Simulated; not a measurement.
# O6Ba2MoMn, PBE: a self-consistent calculation at fixed positions

Program: an electronic-structure code (development build), plane waves with its own PAW datasets. The cell is a slab in vacuum. It was generated, and needn't be a real material.

## Input

Lengths are in Å, energies in eV and positions fractional. Keys for the starting density, mixing and convergence are left out.

```yaml
crystal:
  lattice:
    - [5.776471, 0.0, 0.0]
    - [2.90889, 5.034997, 0.0]
    - [0.0, 0.0, 13.86717]
  atoms:
    - { symbol: O, position: [0.93721, 0.475169, 0.218436] }
    - { symbol: O, position: [0.460667, 0.955786, 0.219549] }
    - { symbol: O, position: [0.295881, 0.764074, 0.04102] }
    - { symbol: O, position: [0.791744, 0.289983, 0.039334] }
    - { symbol: O, position: [0.315238, 0.300814, 0.041455] }
    - { symbol: O, position: [0.930601, 0.954096, 0.221552] }
    - { symbol: Ba, position: [0.454697, 0.466209, 0.217678] }
    - { symbol: Ba, position: [0.788603, 0.803531, 0.045361] }
    - { symbol: Mo, position: [0.791445, 0.754474, 0.297786], spin: 2.0 }
    - { symbol: Mn, position: [0.094664, 0.154603, 0.12686], spin: -4.5 }
kpoints:
  mp_grid: { grid: [4, 4, 1], shift: [0.5, 0.5, 0.0] }
magnetization:
  spin_polarized: true
scf:
  occupations: { method: fermi_dirac }
hamiltonian:
  pseudopotentials: { kind: paw }
  xc: pbe
basis:
  ecutwfc: 420
```

## Result

- Free energy: -24156.5490 eV per cell, -2415.6549 eV per atom (its zero depends on the PAW datasets)
- Energy extrapolated to zero smearing: -24156.4429 eV per cell
- Valence electrons: 85
- k-points at the start of the run: 8
- Spin: collinear
- Total spin moment of the cell: about -0.1 μB

Electrons near each atom are the smooth valence density's integral over a sphere (radii in Å: O 0.95, Ba 1.40, Mo 1.40, Mn 1.40). The spheres may overlap, only waves up to 11 Å⁻¹ are summed, and the values aren't ionic charges. The spin moments are the program's own, from other spheres that don't overlap.

| Atom | Electrons | Spin moment, μB |
|---|---|---|
| O 1 | 5.75 | 0.03 |
| O 2 | 5.59 | 0.06 |
| O 3 | 5.36 | 0.54 |
| O 4 | 5.45 | 0.10 |
| O 5 | 5.38 | 0.39 |
| O 6 | 5.58 | 0.05 |
| Ba 7 | 7.37 | 0.00 |
| Ba 8 | 7.34 | 0.00 |
| Mo 9 | 13.08 | 0.75 |
| Mn 10 | 14.30 | -2.91 |

Long-wave Fourier components of the smooth valence density, as its integral over the cell times exp(-iG·r), in electrons:

| h k l | d, Å | Re | Im |
|---|---|---|---|
| 0 0 1 | 13.867 | 38.0 | -57.1 |
| 0 0 2 | 6.934 | -11.7 | -29.1 |
| 0 1 0 | 5.035 | 5.96 | 2.20 |
| 1 1 0 | 5.019 | -9.45 | -6.20 |
| 1 0 0 | 5.002 | 11.1 | 5.71 |
| 0 1 1 | 4.733 | 7.96 | -14.2 |
| 0 1 -1 | 4.733 | -0.27 | -5.09 |
| 1 1 1 | 4.720 | -0.58 | 2.31 |
| 1 1 -1 | 4.720 | 8.19 | -16.8 |
| 1 0 1 | 4.705 | 11.6 | -15.5 |
| 1 0 -1 | 4.705 | -1.25 | 1.78 |
| 0 0 3 | 4.622 | 2.61 | 0.93 |
| 0 1 2 | 4.074 | -15.5 | -14.5 |
| 0 1 -2 | 4.074 | 13.5 | -2.97 |

This state isn't known to be the ground state.
